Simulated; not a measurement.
# HNi3, PBE: a self-consistent calculation at fixed positions

Program: an electronic-structure code (development build), plane waves with its own PAW datasets. The cell is a known structure type with other elements put in, at an estimated volume. It was generated, and needn't be a real material.

## Input

Lengths are in Å, energies in eV and positions fractional. Keys for the starting density, mixing and convergence are left out.

```yaml
crystal:
  lattice:
    - [3.175043, 0.0, 0.0]
    - [0.0, 3.175043, 0.0]
    - [0.0, 0.0, 3.175043]
  atoms:
    - { symbol: H, position: [0.0, 0.0, 0.0] }
    - { symbol: Ni, position: [0.0, 0.5, 0.5] }
    - { symbol: Ni, position: [0.5, 0.0, 0.5] }
    - { symbol: Ni, position: [0.5, 0.5, 0.0] }
kpoints:
  mp_grid: { grid: [6, 6, 6], shift: [0.0, 0.0, 0.0] }
magnetization:
  spin_polarized: false
scf:
  occupations: { method: gaussian, width: 0.0417 }
  lower_state_search: "off"
hamiltonian:
  pseudopotentials: { kind: paw }
  xc: pbe
basis:
  ecutwfc: 420
```

## Result

- Free energy: -17531.8979 eV per cell, -4382.9745 eV per atom (its zero depends on the PAW datasets)
- Energy extrapolated to zero smearing: -17531.8956 eV per cell
- Valence electrons: 55
- k-points at the start of the run: 20
- Spin: not polarised

Electrons near each atom are the smooth valence density's integral over a sphere (radii in Å: H 0.66, Ni 1.38). The spheres may overlap, only waves up to 11 Å⁻¹ are summed, and the values aren't ionic charges.

| Atom | Electrons |
|---|---|
| H 1 | 0.51 |
| Ni 2 | 18.55 |
| Ni 3 | 18.55 |
| Ni 4 | 18.55 |

Long-wave Fourier components of the smooth valence density, as its integral over the cell times exp(-iG·r), in electrons:

| h k l | d, Å | Re | Im |
|---|---|---|---|
| 0 0 1 | 3.175 | -13.4 | 0.00 |
| 0 1 0 | 3.175 | -13.4 | 0.00 |
| 1 0 0 | 3.175 | -13.4 | 0.00 |
| 0 1 1 | 2.245 | -11.0 | 0.00 |
| 0 1 -1 | 2.245 | -11.0 | 0.00 |
| 1 0 1 | 2.245 | -11.0 | 0.00 |
| 1 0 -1 | 2.245 | -11.0 | 0.00 |
| 1 1 0 | 2.245 | -11.0 | 0.00 |
| 1 -1 0 | 2.245 | -11.0 | 0.00 |
| 1 1 1 | 1.833 | 29.3 | 0.00 |
| 1 1 -1 | 1.833 | 29.3 | 0.00 |
| 1 -1 1 | 1.833 | 29.3 | 0.00 |
| 1 -1 -1 | 1.833 | 29.3 | 0.00 |
| 0 0 2 | 1.587 | 25.2 | 0.00 |

This state isn't known to be the ground state.
